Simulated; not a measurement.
# Cl6Mn2, LDA: a self-consistent calculation at fixed positions

Program: an electronic-structure code (development build), plane waves with its own PAW datasets. The cell is a known structure type with other elements put in, at an estimated volume. It was generated, and needn't be a real material.

## Input

Lengths are in Å, energies in eV and positions fractional. Keys for the starting density, mixing and convergence are left out.

```yaml
crystal:
  lattice:
    - [3.05849471, 4.20363236, 0.0]
    - [3.05849471, -4.20363236, 0.0]
    - [0.0, 0.0, -7.62350754]
  atoms:
    - { symbol: Cl, position: [0.1177, 0.8823, 0.032] }
    - { symbol: Cl, position: [0.8823, 0.1177, 0.532] }
    - { symbol: Cl, position: [0.5642, 0.4358, 0.7832] }
    - { symbol: Cl, position: [0.4358, 0.5642, 0.2832] }
    - { symbol: Cl, position: [0.2412, 0.7588, 0.6948] }
    - { symbol: Cl, position: [0.7588, 0.2412, 0.1948] }
    - { symbol: Mn, position: [0.3415, 0.6585, 0.928] }
    - { symbol: Mn, position: [0.6585, 0.3415, 0.428] }
  symmetry: { detect: false, time_reversal: true }
kpoints:
  mp_grid: { grid: [4, 4, 3], shift: [0.0, 0.0, 0.0] }
magnetization:
  spin_polarized: true
scf:
  occupations: { method: fermi_dirac }
  lower_state_search: "off"
hamiltonian:
  pseudopotentials: { kind: paw }
  xc: lda
basis:
  ecutwfc: 420
```

## Result

- Free energy: -13949.8625 eV per cell, -1743.7328 eV per atom (its zero depends on the PAW datasets)
- Energy extrapolated to zero smearing: -13949.8614 eV per cell
- Valence electrons: 72
- k-points at the start of the run: 26
- Spin: collinear
- Total spin moment of the cell: about 0.0 μB

Electrons near each atom are the smooth valence density's integral over a sphere (radii in Å: Cl 1.28, Mn 1.40). The spheres may overlap, only waves up to 11 Å⁻¹ are summed, and the values aren't ionic charges. The spin moments are the program's own, from other spheres that don't overlap.

| Atom | Electrons | Spin moment, μB |
|---|---|---|
| Cl 1 | 6.29 | -0.06 |
| Cl 2 | 6.29 | 0.06 |
| Cl 3 | 6.22 | -0.04 |
| Cl 4 | 6.22 | 0.04 |
| Cl 5 | 6.36 | -0.05 |
| Cl 6 | 6.36 | 0.05 |
| Mn 7 | 14.97 | -2.99 |
| Mn 8 | 14.97 | 2.99 |

Long-wave Fourier components of the smooth valence density, as its integral over the cell times exp(-iG·r), in electrons:

| h k l | d, Å | Re | Im |
|---|---|---|---|
| 0 1 0 | 4.946 | -15.1 | 0.00 |
| 1 0 0 | 4.946 | -15.1 | 0.00 |
| 1 -1 0 | 4.204 | -11.9 | 0.00 |
| 0 1 1 | 4.149 | -12.9 | 20.4 |
| 0 1 -1 | 4.149 | 12.9 | 20.4 |
| 1 0 1 | 4.149 | 12.9 | -20.4 |
| 1 0 -1 | 4.149 | -12.9 | -20.4 |
| 0 0 2 | 3.812 | 7.00 | 12.6 |
| 1 -1 1 | 3.681 | -3.76 | 8.69 |
| 1 -1 -1 | 3.681 | 3.76 | 8.69 |
| 1 1 0 | 3.058 | 42.3 | 0.00 |
| 0 1 2 | 3.019 | 3.50 | -13.7 |
| 0 1 -2 | 3.019 | 3.50 | 13.7 |
| 1 0 2 | 3.019 | 3.50 | -13.7 |

This state isn't known to be the ground state.
